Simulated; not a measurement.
# Ca2Pd10, PBE: a self-consistent calculation at fixed positions

Program: an electronic-structure code (development build), plane waves with its own PAW datasets. The cell is strained, with displaced atoms. It was generated, and needn't be a real material.

## Input

Lengths are in Å, energies in eV and positions fractional. Keys for the starting density, mixing and convergence are left out.

```yaml
crystal:
  lattice:
    - [2.594747, 4.71597, -0.0773]
    - [-2.651238, 4.748585, -0.004735]
    - [-0.119103, -0.077739, 8.467502]
  atoms:
    - { symbol: Ca, position: [0.969534, 0.966671, 0.010067] }
    - { symbol: Ca, position: [0.006517, 0.990099, 0.477639] }
    - { symbol: Pd, position: [0.456116, 0.49081, 0.263484] }
    - { symbol: Pd, position: [0.531706, 0.437809, 0.745946] }
    - { symbol: Pd, position: [0.54299, 0.027492, 0.247049] }
    - { symbol: Pd, position: [0.540105, 0.026063, 0.729564] }
    - { symbol: Pd, position: [0.999688, 0.510766, 0.265424] }
    - { symbol: Pd, position: [0.00791, 0.511002, 0.768876] }
    - { symbol: Pd, position: [0.385507, 0.286414, 0.01676] }
    - { symbol: Pd, position: [0.332608, 0.347154, 0.495283] }
    - { symbol: Pd, position: [0.694425, 0.68448, 0.044446] }
    - { symbol: Pd, position: [0.725403, 0.646638, 0.472083] }
kpoints:
  mp_grid: { grid: [4, 4, 2], shift: [0.0, 0.5, 0.0] }
magnetization:
  spin_polarized: false
scf:
  occupations: { method: fermi_dirac }
  lower_state_search: "off"
hamiltonian:
  pseudopotentials: { kind: paw }
  xc: pbe
basis:
  ecutwfc: 420
```

## Result

- Free energy: -73359.5900 eV per cell, -6113.2992 eV per atom (its zero depends on the PAW datasets)
- Energy extrapolated to zero smearing: -73359.4148 eV per cell
- Valence electrons: 200
- k-points at the start of the run: 16
- Spin: not polarised

Electrons near each atom are the smooth valence density's integral over a sphere (radii in Å: Ca 1.40, Pd 1.40). The spheres may overlap, only waves up to 11 Å⁻¹ are summed, and the values aren't ionic charges.

| Atom | Electrons |
|---|---|
| Ca 1 | 8.55 |
| Ca 2 | 8.46 |
| Pd 3 | 17.81 |
| Pd 4 | 17.53 |
| Pd 5 | 17.98 |
| Pd 6 | 17.61 |
| Pd 7 | 18.07 |
| Pd 8 | 17.33 |
| Pd 9 | 17.65 |
| Pd 10 | 17.74 |
| Pd 11 | 17.59 |
| Pd 12 | 17.64 |

Long-wave Fourier components of the smooth valence density, as its integral over the cell times exp(-iG·r), in electrons:

| h k l | d, Å | Re | Im |
|---|---|---|---|
| 0 0 1 | 8.464 | -3.76 | -11.8 |
| 1 1 0 | 4.731 | -48.3 | 31.7 |
| 0 1 0 | 4.612 | -40.9 | -8.59 |
| 1 0 0 | 4.563 | -38.8 | 12.9 |
| 0 0 2 | 4.232 | -16.6 | -0.08 |
| 1 1 -1 | 4.162 | -0.65 | -2.70 |
| 1 1 1 | 4.098 | -2.64 | 6.52 |
| 0 1 1 | 4.077 | 15.8 | 3.86 |
| 1 0 -1 | 4.073 | -2.02 | 2.07 |
| 0 1 -1 | 4.023 | -0.79 | -2.35 |
| 1 0 1 | 3.962 | -3.58 | 4.72 |
| 1 1 -2 | 3.183 | 6.08 | -12.8 |
| 1 0 -2 | 3.155 | 11.0 | -12.4 |
| 0 1 2 | 3.143 | 13.5 | -2.72 |

This state isn't known to be the ground state.
